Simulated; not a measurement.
# V2Cl2O2, r2SCANh: a self-consistent calculation at fixed positions

Program: an electronic-structure code (development build), plane waves with its own PAW datasets. The cell is strained, with displaced atoms. It was generated, and needn't be a real material.

## Input

Lengths are in Å, energies in eV and positions fractional. Keys for the starting density, mixing and convergence are left out.

```yaml
crystal:
  lattice:
    - [3.781012, 0.015941, -0.052841]
    - [0.013917, 3.344512, 0.000357]
    - [-0.110575, 0.000856, 8.044864]
  atoms:
    - { symbol: V, position: [0.999265, 0.509426, 0.113918], spin: 2.0 }
    - { symbol: V, position: [0.494747, 0.999729, 0.883837], spin: 2.0 }
    - { symbol: Cl, position: [0.003798, 0.995385, 0.322544], spin: 0.0 }
    - { symbol: Cl, position: [0.500466, 0.494097, 0.672423], spin: 0.0 }
    - { symbol: O, position: [0.001096, 0.99563, 0.950369], spin: 0.0 }
    - { symbol: O, position: [0.48977, 0.486724, 0.04837], spin: 0.0 }
kpoints:
  mp_grid: { grid: [5, 5, 3], shift: [0, 0, 0] }
magnetization:
  spin_polarized: true
scf:
  occupations: { method: fermi_dirac }
hamiltonian:
  pseudopotentials: { kind: paw }
  xc: r2scanh
basis:
  ecutwfc: 500
```

## Result

- Free energy: -9144.9648 eV per cell, -1524.1608 eV per atom (its zero depends on the PAW datasets)
- Energy extrapolated to zero smearing: -9144.9648 eV per cell
- Valence electrons: 52
- k-points at the start of the run: 38
- Spin: collinear
- Total spin moment of the cell: about 4.0 μB

Electrons near each atom are the smooth valence density's integral over a sphere (radii in Å: V 1.40, Cl 1.28, O 0.95). The spheres may overlap, only waves up to 11 Å⁻¹ are summed, and the values aren't ionic charges. The spin moments are the program's own, from other spheres that don't overlap.

| Atom | Electrons | Spin moment, μB |
|---|---|---|
| V 1 | 12.46 | 1.53 |
| V 2 | 12.42 | 1.54 |
| Cl 3 | 6.29 | 0.00 |
| Cl 4 | 6.28 | 0.00 |
| O 5 | 5.81 | 0.01 |
| O 6 | 5.80 | 0.01 |

Long-wave Fourier components of the smooth valence density, as its integral over the cell times exp(-iG·r), in electrons:

| h k l | d, Å | Re | Im |
|---|---|---|---|
| 0 0 1 | 8.043 | 23.1 | 0.08 |
| 0 0 2 | 4.021 | 5.25 | -0.08 |
| 1 0 0 | 3.780 | 0.02 | -0.72 |
| 1 0 -1 | 3.458 | 0.17 | 15.9 |
| 1 0 1 | 3.385 | 0.24 | -16.6 |
| 0 1 0 | 3.344 | 0.03 | 0.24 |
| 0 1 1 | 3.088 | 0.43 | 7.35 |
| 0 1 -1 | 3.088 | -0.35 | -7.04 |
| 1 0 -2 | 2.793 | -0.18 | 5.37 |
| 1 0 2 | 2.717 | 0.24 | -5.86 |
| 0 0 3 | 2.681 | 2.26 | 0.15 |
| 0 1 2 | 2.572 | -0.35 | 23.4 |
| 0 1 -2 | 2.571 | -0.38 | -23.6 |
| 1 1 0 | 2.515 | -1.30 | 0.94 |

This state isn't known to be the ground state. A hybrid can settle in a wrong state on a partly filled d or f shell, so these values are doubtful.
